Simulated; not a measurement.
# S2Na2Rb2, a composed functional: a self-consistent calculation at fixed positions

Program: an electronic-structure code (development build), plane waves with its own PAW datasets. The cell is a known structure type with other elements put in, at an estimated volume. It was generated, and needn't be a real material.

## Input

Lengths are in Å, energies in eV and positions fractional. Keys for the starting density, mixing and convergence are left out.

```yaml
crystal:
  lattice:
    - [4.725163, 0.0, 0.0]
    - [0.0, 4.725163, 0.0]
    - [0.0, 0.0, 7.699831]
  atoms:
    - { symbol: S, position: [0.25, 0.25, 0.21] }
    - { symbol: S, position: [0.75, 0.75, 0.79] }
    - { symbol: Na, position: [0.75, 0.25, 0.0] }
    - { symbol: Na, position: [0.25, 0.75, 0.0] }
    - { symbol: Rb, position: [0.25, 0.25, 0.65] }
    - { symbol: Rb, position: [0.75, 0.75, 0.35] }
kpoints:
  mp_grid: { grid: [4, 4, 3], shift: [0.5, 0.5, 0.0] }
magnetization:
  spin_polarized: false
scf:
  occupations: { method: fermi_dirac }
  lower_state_search: "off"
hamiltonian:
  pseudopotentials: { kind: paw }
  xc: { exchange: { rpw86: 0.33, b88: 0.67 }, correlation: pbesol }
basis:
  ecutwfc: 420
```

## Result

- Free energy: -11405.2790 eV per cell, -1900.8798 eV per atom (its zero depends on the PAW datasets)
- Energy extrapolated to zero smearing: -11405.2790 eV per cell
- Valence electrons: 48
- k-points at the start of the run: 6
- Spin: not polarised

Electrons near each atom are the smooth valence density's integral over a sphere (radii in Å: S 1.32, Na 1.40, Rb 1.40). The spheres may overlap, only waves up to 11 Å⁻¹ are summed, and the values aren't ionic charges.

| Atom | Electrons |
|---|---|
| S 1 | 5.27 |
| S 2 | 5.27 |
| Na 3 | 8.31 |
| Na 4 | 8.31 |
| Rb 5 | 7.46 |
| Rb 6 | 7.46 |

Long-wave Fourier components of the smooth valence density, as the integral over the cell of the density times exp(-iG·r), in electrons:

| h k l | d, Å | Re | Im |
|---|---|---|---|
| 0 0 1 | 7.700 | 10.5 | 0.00 |
| 0 1 1 | 4.027 | 1.19 | 0.00 |
| 0 1 -1 | 4.027 | -1.19 | 0.00 |
| 1 0 1 | 4.027 | 1.19 | 0.00 |
| 1 0 -1 | 4.027 | -1.19 | 0.00 |
| 0 0 2 | 3.850 | 4.31 | 0.00 |
| 1 1 0 | 3.341 | -2.05 | 0.00 |
| 1 -1 0 | 3.341 | 2.05 | 0.00 |
| 1 1 1 | 3.065 | 17.2 | 0.00 |
| 1 1 -1 | 3.065 | 17.2 | 0.00 |
| 1 -1 1 | 3.065 | -17.2 | 0.00 |
| 1 -1 -1 | 3.065 | -17.2 | 0.00 |
| 0 1 2 | 2.985 | -10.5 | 0.00 |
| 0 1 -2 | 2.985 | 10.5 | 0.00 |

This state isn't known to be the ground state.
